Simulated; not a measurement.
# PHg3Cl3, BLYP: a self-consistent calculation at fixed positions

Program: an electronic-structure code (development build), plane waves with its own PAW datasets. The cell is a known structure type with other elements put in, at an estimated volume. It was generated, and needn't be a real material.

## Input

Lengths are in Å, energies in eV and positions fractional. Keys for the starting density, mixing and convergence are left out.

```yaml
crystal:
  lattice:
    - [5.570201, 0.0, 0.0]
    - [0.0, 5.570201, 0.0]
    - [0.0, 0.0, 5.570201]
  atoms:
    - { symbol: P, position: [0.0, 0.0, 0.0] }
    - { symbol: Hg, position: [0.5, 0.0, 0.0] }
    - { symbol: Hg, position: [0.0, 0.5, 0.0] }
    - { symbol: Hg, position: [0.0, 0.0, 0.5] }
    - { symbol: Cl, position: [0.0, 0.5, 0.5] }
    - { symbol: Cl, position: [0.5, 0.0, 0.5] }
    - { symbol: Cl, position: [0.5, 0.5, 0.0] }
kpoints:
  mp_grid: { grid: [3, 3, 3], shift: [0.5, 0.5, 0.5] }
magnetization:
  spin_polarized: false
scf:
  occupations: { method: fermi_dirac }
  lower_state_search: "off"
hamiltonian:
  pseudopotentials: { kind: paw }
  xc: blyp
basis:
  ecutwfc: 420
```

## Result

- Free energy: -45537.2283 eV per cell, -6505.3183 eV per atom (its zero depends on the PAW datasets)
- Energy extrapolated to zero smearing: -45537.1843 eV per cell
- Valence electrons: 86
- k-points at the start of the run: 4
- Spin: not polarised

Electrons near each atom are the smooth valence density's integral over a sphere (radii in Å: P 1.39, Hg 1.40, Cl 1.28). The spheres may overlap, only waves up to 11 Å⁻¹ are summed, and the values aren't ionic charges.

| Atom | Electrons |
|---|---|
| P 1 | 4.26 |
| Hg 2 | 18.44 |
| Hg 3 | 18.44 |
| Hg 4 | 18.44 |
| Cl 5 | 6.17 |
| Cl 6 | 6.17 |
| Cl 7 | 6.17 |

Long-wave Fourier components of the smooth valence density, as its integral over the cell times exp(-iG·r), in electrons:

| h k l | d, Å | Re | Im |
|---|---|---|---|
| 0 0 1 | 5.570 | 14.9 | 0.00 |
| 0 1 0 | 5.570 | 14.9 | 0.00 |
| 1 0 0 | 5.570 | 14.9 | 0.00 |
| 0 1 1 | 3.939 | -16.8 | 0.00 |
| 0 1 -1 | 3.939 | -16.8 | 0.00 |
| 1 0 1 | 3.939 | -16.8 | 0.00 |
| 1 0 -1 | 3.939 | -16.8 | 0.00 |
| 1 1 0 | 3.939 | -16.8 | 0.00 |
| 1 -1 0 | 3.939 | -16.8 | 0.00 |
| 1 1 1 | 3.216 | -26.0 | 0.00 |
| 1 1 -1 | 3.216 | -26.0 | 0.00 |
| 1 -1 1 | 3.216 | -26.0 | 0.00 |
| 1 -1 -1 | 3.216 | -26.0 | 0.00 |
| 0 0 2 | 2.785 | 46.0 | 0.00 |

This state isn't known to be the ground state.
